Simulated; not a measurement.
# LaSb, PBE: a self-consistent calculation at fixed positions

Program: an electronic-structure code (development build), plane waves with its own PAW datasets. The cell is a known structure type with other elements put in, at an estimated volume. It was generated, and needn't be a real material.

## Input

Lengths are in Å, energies in eV and positions fractional. Keys for the starting density, mixing and convergence are left out.

```yaml
crystal:
  lattice:
    - [0.0, 3.238434, 3.238434]
    - [3.238434, 0.0, 3.238434]
    - [3.238434, 3.238434, 0.0]
  atoms:
    - { symbol: La, position: [0.5, 0.5, 0.5] }
    - { symbol: Sb, position: [0.0, 0.0, 0.0] }
kpoints:
  mp_grid: { grid: [5, 5, 5], shift: [0.0, 0.0, 0.0] }
magnetization:
  spin_polarized: false
scf:
  occupations: { method: fermi_dirac }
  lower_state_search: "off"
hamiltonian:
  pseudopotentials: { kind: paw }
  xc: pbe
basis:
  ecutwfc: 420
```

## Result

- Free energy: -12737.1160 eV per cell, -6368.5580 eV per atom (its zero depends on the PAW datasets)
- Energy extrapolated to zero smearing: -12737.1072 eV per cell
- Valence electrons: 26
- k-points at the start of the run: 10
- Spin: not polarised

Electrons near each atom are the smooth valence density's integral over a sphere (radii in Å: La 1.40, Sb 1.40). The spheres may overlap, only waves up to 11 Å⁻¹ are summed, and the values aren't ionic charges.

| Atom | Electrons |
|---|---|
| La 1 | 8.18 |
| Sb 2 | 13.27 |

Long-wave Fourier components of the smooth valence density, as its integral over the cell times exp(-iG·r), in electrons:

| h k l | d, Å | Re | Im |
|---|---|---|---|
| 0 0 1 | 3.739 | 5.07 | 0.00 |
| 0 1 0 | 3.739 | 5.07 | 0.00 |
| 1 0 0 | 3.739 | 5.07 | 0.00 |
| 1 1 1 | 3.739 | 5.07 | 0.00 |
| 0 1 1 | 3.238 | 14.0 | 0.00 |
| 1 0 1 | 3.238 | 14.0 | 0.00 |
| 1 1 0 | 3.238 | 14.0 | 0.00 |
| 0 1 -1 | 2.290 | 9.03 | 0.00 |
| 1 0 -1 | 2.290 | 9.03 | 0.00 |
| 1 1 2 | 2.290 | 9.03 | 0.00 |
| 1 2 1 | 2.290 | 9.03 | 0.00 |
| 1 -1 0 | 2.290 | 9.03 | 0.00 |
| 2 1 1 | 2.290 | 9.03 | 0.00 |
| 0 1 2 | 1.953 | 4.28 | 0.00 |

This state isn't known to be the ground state.
